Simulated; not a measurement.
# F6In2, PBE: a self-consistent calculation at fixed positions

Program: an electronic-structure code (development build), plane waves with its own PAW datasets. The cell is a slab in vacuum. It was generated, and needn't be a real material.

## Input

Lengths are in Å, energies in eV and positions fractional. Keys for the starting density, mixing and convergence are left out.

```yaml
crystal:
  lattice:
    - [9.278876, 0.0, 0.0]
    - [0.018551, 4.756649, 0.0]
    - [0.0, 0.0, 13.184332]
  atoms:
    - { symbol: F, position: [0.342763, 0.314915, 0.075993] }
    - { symbol: F, position: [0.48421, 0.70546, 0.188383] }
    - { symbol: F, position: [0.320623, 0.815617, 0.062939] }
    - { symbol: F, position: [0.796306, 0.351752, 0.054873] }
    - { symbol: F, position: [0.945891, 0.566834, 0.206385] }
    - { symbol: F, position: [0.847634, 0.913669, 0.105602] }
    - { symbol: In, position: [0.227847, 0.566182, 0.244155] }
    - { symbol: In, position: [0.698693, 0.521991, 0.197368] }
kpoints:
  mp_grid: { grid: [2, 4, 1], shift: [0.0, 0.0, 0.0] }
magnetization:
  spin_polarized: false
scf:
  occupations: { method: fermi_dirac }
  lower_state_search: "off"
hamiltonian:
  pseudopotentials: { kind: paw }
  xc: pbe
basis:
  ecutwfc: 420
```

## Result

- Free energy: -16035.6034 eV per cell, -2004.4504 eV per atom (its zero depends on the PAW datasets)
- Energy extrapolated to zero smearing: -16035.4730 eV per cell
- Valence electrons: 68
- k-points at the start of the run: 6
- Spin: not polarised

Electrons near each atom are the smooth valence density's integral over a sphere (radii in Å: F 0.96, In 1.40). The spheres may overlap, only waves up to 11 Å⁻¹ are summed, and the values aren't ionic charges.

| Atom | Electrons |
|---|---|
| F 1 | 6.40 |
| F 2 | 6.56 |
| F 3 | 6.38 |
| F 4 | 6.48 |
| F 5 | 6.54 |
| F 6 | 6.43 |
| In 7 | 11.09 |
| In 8 | 11.05 |

Long-wave Fourier components of the smooth valence density, as its integral over the cell times exp(-iG·r), in electrons:

| h k l | d, Å | Re | Im |
|---|---|---|---|
| 0 0 1 | 13.184 | 34.0 | -49.5 |
| 1 0 0 | 9.279 | -3.13 | 1.23 |
| 1 0 1 | 7.588 | -2.01 | 4.84 |
| 1 0 -1 | 7.588 | -4.05 | 1.70 |
| 0 0 2 | 6.592 | -14.7 | -36.8 |
| 1 0 2 | 5.374 | 5.35 | 3.34 |
| 1 0 -2 | 5.374 | -7.77 | -3.29 |
| 0 1 0 | 4.757 | -24.8 | 12.3 |
| 2 0 0 | 4.639 | -19.7 | 17.1 |
| 0 1 1 | 4.474 | 8.44 | 24.6 |
| 0 1 -1 | 4.474 | -17.9 | -21.7 |
| 0 0 3 | 4.395 | -15.4 | -1.45 |
| 2 0 1 | 4.376 | -5.07 | 28.5 |
| 2 0 -1 | 4.376 | -17.9 | 5.62 |

This state isn't known to be the ground state.
